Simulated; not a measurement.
# B2Au, a composed functional: a self-consistent calculation at fixed positions

Program: an electronic-structure code (development build), plane waves with its own PAW datasets. The cell is strained, with displaced atoms. It was generated, and needn't be a real material.

## Input

Lengths are in Å, energies in eV and positions fractional. Keys for the starting density, mixing and convergence are left out.

```yaml
crystal:
  lattice:
    - [3.091527, 0.004626, -0.030478]
    - [-1.541757, 2.680981, -0.01376]
    - [-0.034166, -0.037538, 3.468451]
  atoms:
    - { symbol: B, position: [0.339166, 0.671055, 0.509824] }
    - { symbol: B, position: [0.656775, 0.322992, 0.495281] }
    - { symbol: Au, position: [0.995583, 0.000617, 0.008646] }
kpoints:
  mp_grid: { grid: [4, 4, 3], shift: [0, 0, 0] }
magnetization:
  spin_polarized: false
scf:
  occupations: { method: fermi_dirac }
hamiltonian:
  pseudopotentials: { kind: paw }
  xc:
    exchange: pbe
    correlation: pbe
    exx: { coeff: 0.111, omega: 0.302 }
basis:
  ecutwfc: 420
```

## Result

The hybrid ran on the mesh above. Its free energy and density were then corrected to a 7×7×5 mesh, by adding the change that a PBE run showed between the two meshes.

- Free energy: -13459.7690 eV per cell, -4486.5897 eV per atom (its zero depends on the PAW datasets)
- Valence electrons: 25
- k-points at the start of the run: 26
- Spin: not polarised

Electrons near each atom are the smooth valence density's integral over a sphere (radii in Å: B 1.15, Au 1.40). The spheres may overlap, only waves up to 11 Å⁻¹ are summed, and the values aren't ionic charges.

| Atom | Electrons |
|---|---|
| B 1 | 3.21 |
| B 2 | 3.22 |
| Au 3 | 18.08 |

Long-wave Fourier components of the smooth valence density, as its integral over the cell times exp(-iG·r), in electrons:

| h k l | d, Å | Re | Im |
|---|---|---|---|
| 0 0 1 | 3.467 | 9.61 | -0.65 |
| 0 1 0 | 2.683 | 9.50 | -0.06 |
| 1 0 0 | 2.682 | 9.26 | 0.28 |
| 1 -1 0 | 2.675 | 9.36 | 0.34 |
| 1 0 -1 | 2.150 | 8.63 | 0.68 |
| 0 1 -1 | 2.144 | 8.54 | 0.42 |
| 1 -1 -1 | 2.125 | 8.46 | 0.68 |
| 1 -1 1 | 2.112 | 8.32 | -0.19 |
| 0 1 1 | 2.100 | 8.16 | -0.45 |
| 1 0 1 | 2.093 | 8.36 | -0.21 |
| 0 0 2 | 1.734 | 6.10 | -0.61 |
| 1 1 0 | 1.550 | 4.13 | 0.10 |
| 1 -2 0 | 1.546 | 4.05 | 0.15 |
| 2 -1 0 | 1.546 | 4.14 | 0.24 |

This state isn't known to be the ground state.
